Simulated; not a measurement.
# Tb3In3Rh3, PBE +U: a self-consistent calculation at fixed positions

Program: an electronic-structure code (development build), plane waves with its own PAW datasets. The cell is strained, with displaced atoms. It was generated, and needn't be a real material.

## Input

Lengths are in Å, energies in eV and positions fractional. Keys for the starting density, mixing and convergence are left out.

```yaml
crystal:
  lattice:
    - [3.439323, 6.309984, 0.075281]
    - [-4.037381, 6.655273, 0.048654]
    - [0.013897, 0.037346, 3.926099]
  atoms:
    - { symbol: Tb, position: [0.603473, 0.403232, 0.522198], spin: 6.0 }
    - { symbol: Tb, position: [0.405644, 0.010154, 0.503819], spin: -6.0 }
    - { symbol: Tb, position: [0.997386, 0.591299, 0.496217], spin: -6.0 }
    - { symbol: In, position: [0.254968, 0.741193, 0.9971] }
    - { symbol: In, position: [0.747958, 0.003009, 0.993366] }
    - { symbol: In, position: [0.001232, 0.259803, 0.003044] }
    - { symbol: Rh, position: [0.005062, 0.991276, 0.498384], spin: 1.0 }
    - { symbol: Rh, position: [0.325879, 0.338545, 0.00758], spin: 1.0 }
    - { symbol: Rh, position: [0.664546, 0.674063, 0.004218], spin: 1.0 }
kpoints:
  mp_grid: { grid: [3, 3, 5], shift: [0.0, 0.5, 0.0] }
magnetization:
  spin_polarized: true
scf:
  occupations: { method: gaussian, width: 0.0179 }
hamiltonian:
  pseudopotentials: { kind: paw }
  xc: pbe
  hubbard:
    sites: [{ species: Tb, l: f, u_eff: 2.83 }]
    projectors: all-electron-ortho-atomic
basis:
  ecutwfc: 420
```

## Result

- Free energy: -65838.5965 eV per cell, -7315.3996 eV per atom (its zero depends on the PAW datasets)
- Energy extrapolated to zero smearing: -65838.5962 eV per cell
- Valence electrons: 147
- k-points at the start of the run: 23
- Spin: collinear
- Total spin moment of the cell: about -6.0 μB

Electrons near each atom are the smooth valence density's integral over a sphere (radii in Å: Tb 1.40, In 1.40, Rh 1.40). The spheres may overlap, only waves up to 11 Å⁻¹ are summed, and the values aren't ionic charges. The spin moments are the program's own, from other spheres that don't overlap.

| Atom | Electrons | Spin moment, μB |
|---|---|---|
| Tb 1 | 16.74 | 6.02 |
| Tb 2 | 16.74 | -6.01 |
| Tb 3 | 16.78 | -6.00 |
| In 4 | 11.65 | 0.00 |
| In 5 | 11.67 | 0.00 |
| In 6 | 11.65 | 0.01 |
| Rh 7 | 16.38 | 0.01 |
| Rh 8 | 16.31 | 0.02 |
| Rh 9 | 16.29 | 0.03 |

Long-wave Fourier components of the smooth valence density, as the integral over the cell of the density times exp(-iG·r), in electrons:

| h k l | d, Å | Re | Im |
|---|---|---|---|
| 0 1 0 | 6.730 | -0.83 | -0.31 |
| 1 1 0 | 6.461 | -1.87 | 0.51 |
| 1 0 0 | 6.213 | 0.88 | 0.03 |
| 0 0 1 | 3.925 | -0.37 | 1.20 |
| 1 2 0 | 3.888 | 10.9 | -6.50 |
| 1 -1 0 | 3.726 | 10.3 | -8.90 |
| 2 1 0 | 3.589 | 11.8 | 9.67 |
| 0 1 1 | 3.395 | -7.27 | 0.52 |
| 0 1 -1 | 3.387 | -8.61 | 0.95 |
| 1 1 1 | 3.384 | -7.19 | 2.49 |
| 0 2 0 | 3.365 | 13.4 | 0.74 |
| 1 0 1 | 3.344 | -8.86 | -2.52 |
| 1 1 -1 | 3.326 | -7.29 | -1.95 |
| 1 0 -1 | 3.294 | -6.18 | 1.04 |

This state isn't known to be the ground state. An open f shell has many self-consistent states, and a run often ends in a higher one.
